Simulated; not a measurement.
# Na3Hf2S7, PBE: a self-consistent calculation at fixed positions

Program: an electronic-structure code (development build), plane waves with its own PAW datasets. The cell is a known structure type with other elements put in, then strained and with its atoms displaced. It was generated, and needn't be a real material.

## Input

Lengths are in Å, energies in eV and positions fractional. Keys for the starting density, mixing and convergence are left out.

```yaml
crystal:
  lattice:
    - [-0.060757, 4.737849, 0.07503]
    - [4.820258, -0.060757, -0.055577]
    - [2.521532, 2.147139, -12.290852]
  atoms:
    - { symbol: Na, position: [0.030748, 0.011958, 0.998581] }
    - { symbol: Na, position: [0.17498, 0.177225, 0.628785] }
    - { symbol: Na, position: [0.824275, 0.803604, 0.366021] }
    - { symbol: Hf, position: [0.394404, 0.391415, 0.197059] }
    - { symbol: Hf, position: [0.603466, 0.592112, 0.803226] }
    - { symbol: S, position: [0.910309, 0.383623, 0.191808] }
    - { symbol: S, position: [0.378947, 0.895038, 0.185866] }
    - { symbol: S, position: [0.110858, 0.582254, 0.815202] }
    - { symbol: S, position: [0.582447, 0.088588, 0.822641] }
    - { symbol: S, position: [0.302902, 0.288436, 0.395893] }
    - { symbol: S, position: [0.7233, 0.711275, 0.593626] }
    - { symbol: S, position: [0.461466, 0.49302, 0.998468] }
kpoints:
  mp_grid: { grid: [4, 4, 2], shift: [0.0, 0.0, 0.0] }
magnetization:
  spin_polarized: false
scf:
  occupations: { method: fermi_dirac }
  lower_state_search: "off"
hamiltonian:
  pseudopotentials: { kind: paw }
  xc: pbe
basis:
  ecutwfc: 420
```

## Result

- Free energy: -42227.0626 eV per cell, -3518.9219 eV per atom (its zero depends on the PAW datasets)
- Energy extrapolated to zero smearing: -42226.8962 eV per cell
- Valence electrons: 121
- k-points at the start of the run: 20
- Spin: not polarised

Electrons near each atom are the smooth valence density's integral over a sphere (radii in Å: Na 1.40, Hf 1.40, S 1.32). The spheres may overlap, only waves up to 11 Å⁻¹ are summed, and the values aren't ionic charges.

| Atom | Electrons |
|---|---|
| Na 1 | 8.13 |
| Na 2 | 8.13 |
| Na 3 | 8.15 |
| Hf 4 | 24.37 |
| Hf 5 | 24.30 |
| S 6 | 5.49 |
| S 7 | 5.43 |
| S 8 | 5.48 |
| S 9 | 5.43 |
| S 10 | 5.20 |
| S 11 | 5.15 |
| S 12 | 5.39 |

Long-wave Fourier components of the smooth valence density, as its integral over the cell times exp(-iG·r), in electrons:

| h k l | d, Å | Re | Im |
|---|---|---|---|
| 0 0 1 | 12.294 | 18.8 | -0.61 |
| 0 0 2 | 6.147 | -34.9 | 1.12 |
| 0 1 1 | 4.748 | -28.9 | -2.62 |
| 0 1 0 | 4.708 | -27.5 | -2.61 |
| 1 0 0 | 4.676 | -25.9 | -3.86 |
| 1 0 1 | 4.623 | -30.5 | -3.81 |
| 0 1 2 | 4.195 | 7.81 | -0.86 |
| 1 0 -1 | 4.156 | 8.02 | -2.50 |
| 0 1 -1 | 4.113 | 7.96 | -0.84 |
| 0 0 3 | 4.098 | -24.0 | 2.30 |
| 1 0 2 | 4.046 | 5.66 | -2.63 |
| 0 1 3 | 3.481 | 47.2 | 2.40 |
| 1 0 -2 | 3.465 | 46.6 | 0.03 |
| 1 -1 0 | 3.420 | 54.9 | -2.54 |

This state isn't known to be the ground state.
